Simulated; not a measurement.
# Rh2MnSn, ωPBEh: a self-consistent calculation at fixed positions

Program: an electronic-structure code (development build), plane waves with its own PAW datasets. The cell matches entry 1522970 of the Crystallography Open Database, at 1.045 times its volume per atom.

## Input

Lengths are in Å, energies in eV and positions fractional. Keys for the starting density, mixing and convergence are left out.

```yaml
crystal:
  lattice:
    - [0.0, 3.172163, 3.172163]
    - [3.172163, 0.0, 3.172163]
    - [3.172163, 3.172163, 0.0]
  atoms:
    - { symbol: Rh, position: [0.25, 0.25, 0.25] }
    - { symbol: Rh, position: [0.75, 0.75, 0.75] }
    - { symbol: Mn, position: [0.0, 0.0, 0.0] }
    - { symbol: Sn, position: [0.5, 0.5, 0.5] }
kpoints:
  mp_grid: { grid: [3, 3, 3], shift: [0, 0, 0] }
magnetization:
  spin_polarized: false
scf:
  occupations: { method: fermi_dirac, width: 0.0671 }
hamiltonian:
  pseudopotentials: { kind: paw }
  xc: wpbeh
basis:
  ecutwfc: 420
```

## Result

The hybrid ran on the mesh above. Its free energy and density were then corrected to a 5×5×5 mesh, by adding the change that a PBE run showed between the two meshes.

- Free energy: -22727.7554 eV per cell, -5681.9388 eV per atom (its zero depends on the PAW datasets)
- Valence electrons: 63
- k-points at the start of the run: 4
- Spin: not polarised

Electrons near each atom are the smooth valence density's integral over a sphere (radii in Å: Rh 1.40, Mn 1.40, Sn 1.40). The spheres may overlap, only waves up to 11 Å⁻¹ are summed, and the values aren't ionic charges.

| Atom | Electrons |
|---|---|
| Rh 1 | 16.31 |
| Rh 2 | 16.31 |
| Mn 3 | 14.27 |
| Sn 4 | 12.39 |

Long-wave Fourier components of the smooth valence density, as its integral over the cell times exp(-iG·r), in electrons:

| h k l | d, Å | Re | Im |
|---|---|---|---|
| 0 0 1 | 3.663 | 2.08 | 0.00 |
| 0 1 0 | 3.663 | 2.08 | 0.00 |
| 1 0 0 | 3.663 | 2.08 | 0.00 |
| 1 1 1 | 3.663 | 2.08 | 0.00 |
| 0 1 1 | 3.172 | -3.24 | 0.00 |
| 1 0 1 | 3.172 | -3.24 | 0.00 |
| 1 1 0 | 3.172 | -3.24 | 0.00 |
| 0 1 -1 | 2.243 | 30.0 | 0.00 |
| 1 0 -1 | 2.243 | 30.0 | 0.00 |
| 1 1 2 | 2.243 | 30.0 | 0.00 |
| 1 2 1 | 2.243 | 30.0 | 0.00 |
| 1 -1 0 | 2.243 | 30.0 | 0.00 |
| 2 1 1 | 2.243 | 30.0 | 0.00 |
| 0 1 2 | 1.913 | 2.24 | 0.00 |

This state isn't known to be the ground state.
